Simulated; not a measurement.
# La2Ni2O6, r2SCAN: a self-consistent calculation at fixed positions

Program: an electronic-structure code (development build), plane waves with its own PAW datasets. The cell is a slab in vacuum. It was generated, and needn't be a real material.

## Input

Lengths are in Å, energies in eV and positions fractional. Keys for the starting density, mixing and convergence are left out.

```yaml
crystal:
  lattice:
    - [5.42578, 0.0, 0.0]
    - [2.807596, -4.69148, 0.0]
    - [0.0, 0.0, 20.31265514]
  atoms:
    - { symbol: La, position: [0.042225, 0.048055, 0.53160137] }
    - { symbol: La, position: [0.705661, 0.72121, 0.41845834] }
    - { symbol: Ni, position: [0.703604, 0.71415, 0.58154166] }
    - { symbol: Ni, position: [0.373788, 0.373678, 0.4812185] }
    - { symbol: O, position: [0.033701, 0.502061, 0.53028384] }
    - { symbol: O, position: [0.476951, 0.610577, 0.52988215] }
    - { symbol: O, position: [0.574122, 0.057135, 0.52860552] }
    - { symbol: O, position: [0.69926, 0.251823, 0.42038562] }
    - { symbol: O, position: [0.235473, 0.174458, 0.42101402] }
    - { symbol: O, position: [0.17076, 0.699666, 0.42414397] }
kpoints:
  mp_grid: { grid: [4, 4, 1], shift: [0.0, 0.5, 0.0] }
magnetization:
  spin_polarized: false
scf:
  occupations: { method: fermi_dirac }
  lower_state_search: "off"
hamiltonian:
  pseudopotentials: { kind: paw }
  xc: r2scan
efield:
  axis: 3
  dipole_correction: true
basis:
  ecutwfc: 500
```

## Result

- Free energy: -27632.7962 eV per cell, -2763.2796 eV per atom (its zero depends on the PAW datasets)
- Energy extrapolated to zero smearing: -27632.6659 eV per cell
- Valence electrons: 94
- k-points at the start of the run: 8
- Spin: not polarised

Electrons near each atom are the smooth valence density's integral over a sphere (radii in Å: La 1.40, Ni 1.38, O 0.95). The spheres may overlap, only waves up to 11 Å⁻¹ are summed, and the values aren't ionic charges.

| Atom | Electrons |
|---|---|
| La 1 | 8.15 |
| La 2 | 8.04 |
| Ni 3 | 17.86 |
| Ni 4 | 18.76 |
| O 5 | 5.70 |
| O 6 | 5.69 |
| O 7 | 5.72 |
| O 8 | 5.51 |
| O 9 | 5.52 |
| O 10 | 5.55 |

Long-wave Fourier components of the smooth valence density, as its integral over the cell times exp(-iG·r), in electrons:

| h k l | d, Å | Re | Im |
|---|---|---|---|
| 0 0 1 | 20.313 | -86.6 | -1.68 |
| 0 0 2 | 10.156 | 66.7 | 2.20 |
| 0 0 3 | 6.771 | -40.2 | -1.00 |
| 0 0 4 | 5.078 | 14.4 | -1.57 |
| 1 1 0 | 4.738 | -14.2 | 6.34 |
| 0 1 0 | 4.691 | -13.0 | 5.21 |
| 1 0 0 | 4.656 | -14.3 | 3.96 |
| 1 1 1 | 4.614 | 17.9 | -12.9 |
| 1 1 -1 | 4.614 | 6.50 | -1.78 |
| 0 1 1 | 4.571 | 4.31 | -3.13 |
| 0 1 -1 | 4.571 | 20.6 | -3.19 |
| 1 0 1 | 4.538 | 5.94 | -2.22 |
| 1 0 -1 | 4.538 | 21.3 | -1.53 |
| 1 1 2 | 4.294 | -17.1 | 19.7 |

This state isn't known to be the ground state.
